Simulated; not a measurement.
# La2O2F2, a composed functional: a self-consistent calculation at fixed positions

Program: an electronic-structure code (development build), plane waves with its own PAW datasets. The cell is strained, with displaced atoms. It was generated, and needn't be a real material.

## Input

Lengths are in Å, energies in eV and positions fractional. Keys for the starting density, mixing and convergence are left out.

```yaml
crystal:
  lattice:
    - [4.175137, -0.083319, 0.045673]
    - [-2.159725, 3.334956, -0.053609]
    - [-2.03566, 1.080327, 6.934762]
  atoms:
    - { symbol: La, position: [0.238032, 0.694166, 0.737953] }
    - { symbol: La, position: [0.728031, 0.18457, 0.290095] }
    - { symbol: O, position: [0.460419, 0.724753, 0.113956] }
    - { symbol: O, position: [0.646133, 0.387113, 0.880084] }
    - { symbol: F, position: [0.083178, 0.800918, 0.350159] }
    - { symbol: F, position: [0.890479, 0.110668, 0.64465] }
kpoints:
  mp_grid: { grid: [5, 6, 3], shift: [0.5, 0.0, 0.5] }
magnetization:
  spin_polarized: false
scf:
  occupations: { method: fermi_dirac, width: 0.1443 }
  lower_state_search: "off"
hamiltonian:
  pseudopotentials: { kind: paw }
  xc:
    exchange: { pbe: { weight: 1.0, kappa: 0.66, mu: 0.1179 } }
    correlation: { pbe: { weight: 1.0, beta: 0.0691 } }
basis:
  ecutwfc: 420
```

## Result

- Free energy: -15005.1550 eV per cell, -2500.8592 eV per atom (its zero depends on the PAW datasets)
- Energy extrapolated to zero smearing: -15005.1521 eV per cell
- Valence electrons: 48
- k-points at the start of the run: 46
- Spin: not polarised

Electrons near each atom are the smooth valence density's integral over a sphere (radii in Å: La 1.40, O 0.95, F 0.96). The spheres may overlap, only waves up to 11 Å⁻¹ are summed, and the values aren't ionic charges.

| Atom | Electrons |
|---|---|
| La 1 | 8.32 |
| La 2 | 8.50 |
| O 3 | 5.60 |
| O 4 | 5.54 |
| F 5 | 6.78 |
| F 6 | 6.79 |

Long-wave Fourier components of the smooth valence density, as its integral over the cell times exp(-iG·r), in electrons:

| h k l | d, Å | Re | Im |
|---|---|---|---|
| 0 0 1 | 6.966 | -2.08 | 0.28 |
| 1 -1 -1 | 3.523 | 3.66 | -2.34 |
| 0 0 2 | 3.483 | -11.8 | 1.64 |
| 1 -1 0 | 3.426 | -10.4 | 2.69 |
| 1 0 0 | 3.417 | 1.44 | 3.52 |
| 1 0 -1 | 3.275 | -11.7 | -1.00 |
| 0 1 0 | 3.259 | 2.02 | 3.51 |
| 0 1 1 | 3.123 | -2.81 | -2.13 |
| 1 -1 -2 | 2.922 | -11.7 | 1.82 |
| 1 0 1 | 2.896 | -10.9 | 1.84 |
| 0 1 -1 | 2.806 | -11.5 | 3.52 |
| 1 -1 1 | 2.762 | -1.56 | 1.23 |
| 1 0 -2 | 2.654 | -1.81 | -1.16 |
| 0 1 2 | 2.564 | -0.86 | -4.55 |

This state isn't known to be the ground state.
